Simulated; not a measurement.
# Ir2BaIn9, r2SCAN: a self-consistent calculation at fixed positions

Program: an electronic-structure code (development build), plane waves with its own PAW datasets. The cell matches entry 4344068 of the Crystallography Open Database, at 1.023 times its volume per atom.

## Input

Lengths are in Å, energies in eV and positions fractional. Keys for the starting density, mixing and convergence are left out.

```yaml
crystal:
  lattice:
    - [8.92278023, 0.0, 0.0]
    - [-4.46139011, 7.72735259, 0.0]
    - [0.0, 0.0, 4.30237865]
  atoms:
    - { symbol: Ir, position: [0.6667, 0.3333, 0.0] }
    - { symbol: Ir, position: [0.3334, 0.6667, 0.0] }
    - { symbol: Ba, position: [0.0, 0.0, 0.0] }
    - { symbol: In, position: [0.41409, 0.20705, 0.5] }
    - { symbol: In, position: [0.20704, 0.41409, 0.5] }
    - { symbol: In, position: [0.79295, 0.20704, 0.5] }
    - { symbol: In, position: [0.58591, 0.79295, 0.5] }
    - { symbol: In, position: [0.79296, 0.58591, 0.5] }
    - { symbol: In, position: [0.20705, 0.79296, 0.5] }
    - { symbol: In, position: [0.0, 0.5, 0.0] }
    - { symbol: In, position: [0.5, 0.0, 0.0] }
    - { symbol: In, position: [0.5, 0.5, 0.0] }
kpoints:
  mp_grid: { grid: [3, 3, 4], shift: [0.0, 0.0, 0.5] }
magnetization:
  spin_polarized: false
scf:
  occupations: { method: fermi_dirac }
  lower_state_search: "off"
hamiltonian:
  pseudopotentials: { kind: paw }
  xc: r2scan
basis:
  ecutwfc: 500
```

## Result

- Free energy: -80372.9504 eV per cell, -6697.7459 eV per atom (its zero depends on the PAW datasets)
- Energy extrapolated to zero smearing: -80372.8843 eV per cell
- Valence electrons: 161
- k-points at the start of the run: 8
- Spin: not polarised

Electrons near each atom are the smooth valence density's integral over a sphere (radii in Å: Ir 1.40, Ba 1.40, In 1.40). The spheres may overlap, only waves up to 11 Å⁻¹ are summed, and the values aren't ionic charges.

| Atom | Electrons |
|---|---|
| Ir 1 | 16.12 |
| Ir 2 | 16.12 |
| Ba 3 | 7.32 |
| In 4 | 11.46 |
| In 5 | 11.46 |
| In 6 | 11.46 |
| In 7 | 11.46 |
| In 8 | 11.46 |
| In 9 | 11.46 |
| In 10 | 11.64 |
| In 11 | 11.64 |
| In 12 | 11.64 |

Long-wave Fourier components of the smooth valence density, as its integral over the cell times exp(-iG·r), in electrons:

| h k l | d, Å | Re | Im |
|---|---|---|---|
| 1 -1 0 | 7.727 | -27.0 | 0.00 |
| 1 0 0 | 7.727 | -27.0 | 0.00 |
| 0 1 0 | 7.727 | -26.9 | 0.00 |
| 2 -1 0 | 4.461 | 13.6 | -0.02 |
| 1 1 0 | 4.461 | 13.6 | -0.01 |
| 1 -2 0 | 4.461 | 13.6 | -0.01 |
| 0 0 1 | 4.302 | 2.29 | 0.00 |
| 2 -2 0 | 3.864 | -2.89 | 0.01 |
| 2 0 0 | 3.864 | -2.89 | 0.01 |
| 0 2 0 | 3.864 | -2.91 | 0.00 |
| 1 0 1 | 3.759 | -10.6 | 0.00 |
| 1 0 -1 | 3.759 | -10.6 | 0.00 |
| 1 -1 1 | 3.759 | -10.6 | 0.00 |
| 1 -1 -1 | 3.759 | -10.6 | 0.00 |

This state isn't known to be the ground state.
